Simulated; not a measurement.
# Ba4Si2Ga2N2, a composed functional: a self-consistent calculation at fixed positions

Program: an electronic-structure code (development build), plane waves with its own PAW datasets. The cell is a known structure type with other elements put in, at an estimated volume, with no exact symmetry. It was generated, and needn't be a real material.

## Input

Lengths are in Å, energies in eV and positions fractional. Keys for the starting density, mixing and convergence are left out.

```yaml
crystal:
  lattice:
    - [7.095901, 0.06540542, 0.02648822]
    - [0.03798505, 4.18512047, 0.02380379]
    - [-2.91652445, 0.02265261, 8.84363932]
  atoms:
    - { symbol: Ba, position: [0.798646, 0.259344, 0.033723] }
    - { symbol: Ba, position: [0.199621, 0.743415, 0.971982] }
    - { symbol: Ba, position: [0.822019, 0.253237, 0.611117] }
    - { symbol: Ba, position: [0.185737, 0.742941, 0.384618] }
    - { symbol: Si, position: [0.325903, 0.251542, 0.692546] }
    - { symbol: Si, position: [0.663706, 0.758333, 0.293106] }
    - { symbol: Ga, position: [0.457519, 0.236349, 0.246377] }
    - { symbol: Ga, position: [0.536907, 0.745031, 0.748994] }
    - { symbol: "N", position: [0.185713, 0.256561, 0.176123] }
    - { symbol: "N", position: [0.812274, 0.76132, 0.821936] }
kpoints:
  mp_grid: { grid: [3, 4, 2], shift: [0.0, 0.0, 0.0] }
magnetization:
  spin_polarized: false
scf:
  occupations: { method: fermi_dirac }
  lower_state_search: "off"
hamiltonian:
  pseudopotentials: { kind: paw }
  xc:
    exchange: { pbe: { weight: 1.0, kappa: 1.176, mu: 0.1285 } }
    correlation: { pbe: { weight: 1.0, beta: 0.0863 } }
basis:
  ecutwfc: 420
```

## Result

- Free energy: -32879.2988 eV per cell, -3287.9299 eV per atom (its zero depends on the PAW datasets)
- Energy extrapolated to zero smearing: -32879.2667 eV per cell
- Valence electrons: 84
- k-points at the start of the run: 14
- Spin: not polarised

Electrons near each atom are the smooth valence density's integral over a sphere (radii in Å: Ba 1.40, Si 1.40, Ga 1.40, N 1.02). The spheres may overlap, only waves up to 11 Å⁻¹ are summed, and the values aren't ionic charges.

| Atom | Electrons |
|---|---|
| Ba 1 | 7.40 |
| Ba 2 | 7.41 |
| Ba 3 | 7.37 |
| Ba 4 | 7.38 |
| Si 5 | 3.13 |
| Si 6 | 3.15 |
| Ga 7 | 12.48 |
| Ga 8 | 12.38 |
| N 9 | 4.76 |
| N 10 | 4.72 |

Long-wave Fourier components of the smooth valence density, as its integral over the cell times exp(-iG·r), in electrons:

| h k l | d, Å | Re | Im |
|---|---|---|---|
| 0 0 1 | 8.854 | 6.19 | -0.55 |
| 1 0 0 | 6.746 | -11.4 | -0.62 |
| 1 0 -1 | 6.407 | 16.9 | -0.04 |
| 1 0 1 | 4.709 | -11.6 | 0.20 |
| 0 0 2 | 4.427 | -18.1 | -1.37 |
| 1 0 -2 | 4.375 | 18.8 | -0.06 |
| 0 1 0 | 4.184 | -0.11 | 0.03 |
| 0 1 1 | 3.800 | -19.6 | -0.84 |
| 0 1 -1 | 3.767 | 19.2 | 0.74 |
| 1 1 0 | 3.590 | 1.05 | -0.16 |
| 2 0 -1 | 3.538 | -2.62 | -0.88 |
| 1 -1 0 | 3.523 | -2.44 | 0.66 |
| 1 1 -1 | 3.522 | -16.6 | -0.91 |
| 1 -1 -1 | 3.485 | 16.7 | -1.76 |

This state isn't known to be the ground state.
